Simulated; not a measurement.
# Mo2C3Er2, a composed functional: a self-consistent calculation at fixed positions

Program: an electronic-structure code (development build), plane waves with its own PAW datasets. The cell is strained, with displaced atoms. It was generated, and needn't be a real material.

## Input

Lengths are in Å, energies in eV and positions fractional. Keys for the starting density, mixing and convergence are left out.

```yaml
crystal:
  lattice:
    - [-0.059877, 3.352111, 0.044781]
    - [5.886811, -1.780644, 0.162142]
    - [1.905562, -0.108115, -5.424435]
  atoms:
    - { symbol: Mo, position: [0.136764, 0.286026, 0.709949] }
    - { symbol: Mo, position: [0.785028, 0.666316, 0.303477] }
    - { symbol: C, position: [0.107812, 0.98964, 0.986822] }
    - { symbol: Er, position: [0.356319, 0.791303, 0.80811] }
    - { symbol: Er, position: [0.566324, 0.241819, 0.143591] }
    - { symbol: C, position: [0.750265, 0.511833, 0.732421] }
    - { symbol: C, position: [0.190574, 0.458921, 0.275875] }
kpoints:
  mp_grid: { grid: [6, 3, 4], shift: [0.5, 0.5, 0.5] }
magnetization:
  spin_polarized: false
scf:
  occupations: { method: cold, width: 0.0272 }
  lower_state_search: "off"
hamiltonian:
  pseudopotentials: { kind: paw }
  xc: { exchange: b88, correlation: vwn5 }
total_charge: 1
basis:
  ecutwfc: 420
```

## Result

- Free energy: -35216.9370 eV per cell, -5030.9910 eV per atom (its zero depends on the PAW datasets)
- Energy extrapolated to zero smearing: -35216.9389 eV per cell
- Valence electrons: 83
- k-points at the start of the run: 36
- Spin: not polarised

Electrons near each atom are the smooth valence density's integral over a sphere (radii in Å: Mo 1.40, C 1.06, Er 1.40). The spheres may overlap, only waves up to 11 Å⁻¹ are summed, and the values aren't ionic charges.

| Atom | Electrons |
|---|---|
| Mo 1 | 12.78 |
| Mo 2 | 12.64 |
| C 3 | 3.91 |
| Er 4 | 20.17 |
| Er 5 | 20.29 |
| C 6 | 3.79 |
| C 7 | 3.84 |

Long-wave Fourier components of the smooth valence density, as its integral over the cell times exp(-iG·r), in electrons:

| h k l | d, Å | Re | Im |
|---|---|---|---|
| 0 1 0 | 5.586 | -5.97 | -2.32 |
| 0 0 1 | 5.480 | 14.6 | 3.44 |
| 0 1 1 | 4.678 | -4.01 | 1.42 |
| 0 1 -1 | 3.430 | 19.7 | -9.99 |
| 1 -1 0 | 3.231 | -7.95 | -8.38 |
| 1 0 0 | 3.186 | -13.0 | -5.47 |
| 1 -1 -1 | 2.933 | 11.3 | 0.01 |
| 0 2 1 | 2.861 | -23.8 | 0.14 |
| 1 0 1 | 2.828 | 11.3 | 1.57 |
| 0 1 2 | 2.818 | -21.5 | -4.62 |
| 0 2 0 | 2.793 | -29.4 | 3.46 |
| 0 0 2 | 2.740 | -27.0 | -2.54 |
| 1 0 -1 | 2.686 | -32.3 | -6.77 |
| 1 -1 1 | 2.654 | -28.8 | -13.9 |

This state isn't known to be the ground state.
